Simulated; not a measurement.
# Ba6Sn2O2, r2SCAN: a self-consistent calculation at fixed positions

Program: an electronic-structure code (development build), plane waves with its own PAW datasets. The cell is a known structure type with other elements put in, at an estimated volume, with no exact symmetry. It was generated, and needn't be a real material.

## Input

Lengths are in Å, energies in eV and positions fractional. Keys for the starting density, mixing and convergence are left out.

```yaml
crystal:
  lattice:
    - [-0.01666835, 7.75782187, 0.01400719]
    - [7.7775788, -0.01666835, -0.00919599]
    - [3.88695867, 3.8606709, -5.49267675]
  atoms:
    - { symbol: Ba, position: [0.254558, 0.219568, 0.512509] }
    - { symbol: Ba, position: [0.741398, 0.760885, 0.508135] }
    - { symbol: Ba, position: [0.279894, 0.267027, 0.966975] }
    - { symbol: Ba, position: [0.252989, 0.737319, 0.007182] }
    - { symbol: Ba, position: [0.734897, 0.735898, 0.032359] }
    - { symbol: Ba, position: [0.768491, 0.268681, 0.969473] }
    - { symbol: Sn, position: [0.238188, 0.750278, 0.494135] }
    - { symbol: Sn, position: [0.748788, 0.260163, 0.494076] }
    - { symbol: O, position: [0.996617, 0.00323, 0.992699] }
    - { symbol: O, position: [0.515191, 0.530347, 0.979608] }
kpoints:
  mp_grid: { grid: [3, 3, 4], shift: [0.5, 0.0, 0.0] }
magnetization:
  spin_polarized: false
scf:
  occupations: { method: methfessel_paxton, width: 0.0146 }
  lower_state_search: "off"
hamiltonian:
  pseudopotentials: { kind: paw }
  xc: r2scan
basis:
  ecutwfc: 500
```

## Result

- Free energy: -49012.0626 eV per cell, -4901.2063 eV per atom (its zero depends on the PAW datasets)
- Energy extrapolated to zero smearing: -49012.0626 eV per cell
- Valence electrons: 100
- k-points at the start of the run: 19
- Spin: not polarised

Electrons near each atom are the smooth valence density's integral over a sphere (radii in Å: Ba 1.40, Sn 1.40, O 0.95). The spheres may overlap, only waves up to 11 Å⁻¹ are summed, and the values aren't ionic charges.

| Atom | Electrons |
|---|---|
| Ba 1 | 7.38 |
| Ba 2 | 7.39 |
| Ba 3 | 7.37 |
| Ba 4 | 7.38 |
| Ba 5 | 7.39 |
| Ba 6 | 7.37 |
| Sn 7 | 12.23 |
| Sn 8 | 12.23 |
| O 9 | 5.62 |
| O 10 | 5.65 |

Long-wave Fourier components of the smooth valence density, as the integral over the cell of the density times exp(-iG·r), in electrons:

| h k l | d, Å | Re | Im |
|---|---|---|---|
| 0 1 1 | 6.356 | 0.97 | 0.55 |
| 1 0 0 | 6.349 | -1.14 | 0.79 |
| 0 1 0 | 6.341 | -1.66 | 1.21 |
| 1 0 1 | 6.327 | -0.08 | 0.06 |
| 1 -1 0 | 5.504 | 1.08 | -1.47 |
| 0 0 1 | 5.495 | 0.83 | 2.04 |
| 1 1 1 | 5.481 | 1.22 | -1.03 |
| 1 -1 -1 | 3.897 | 20.4 | 1.22 |
| 0 2 1 | 3.889 | 20.0 | -1.52 |
| 1 1 0 | 3.882 | 20.5 | -2.37 |
| 1 -1 1 | 3.881 | 20.5 | 4.38 |
| 2 0 1 | 3.879 | 20.3 | 3.63 |
| 1 1 2 | 3.879 | 20.5 | 3.62 |
| 1 -2 -1 | 3.323 | -1.26 | -0.71 |

This state isn't known to be the ground state.
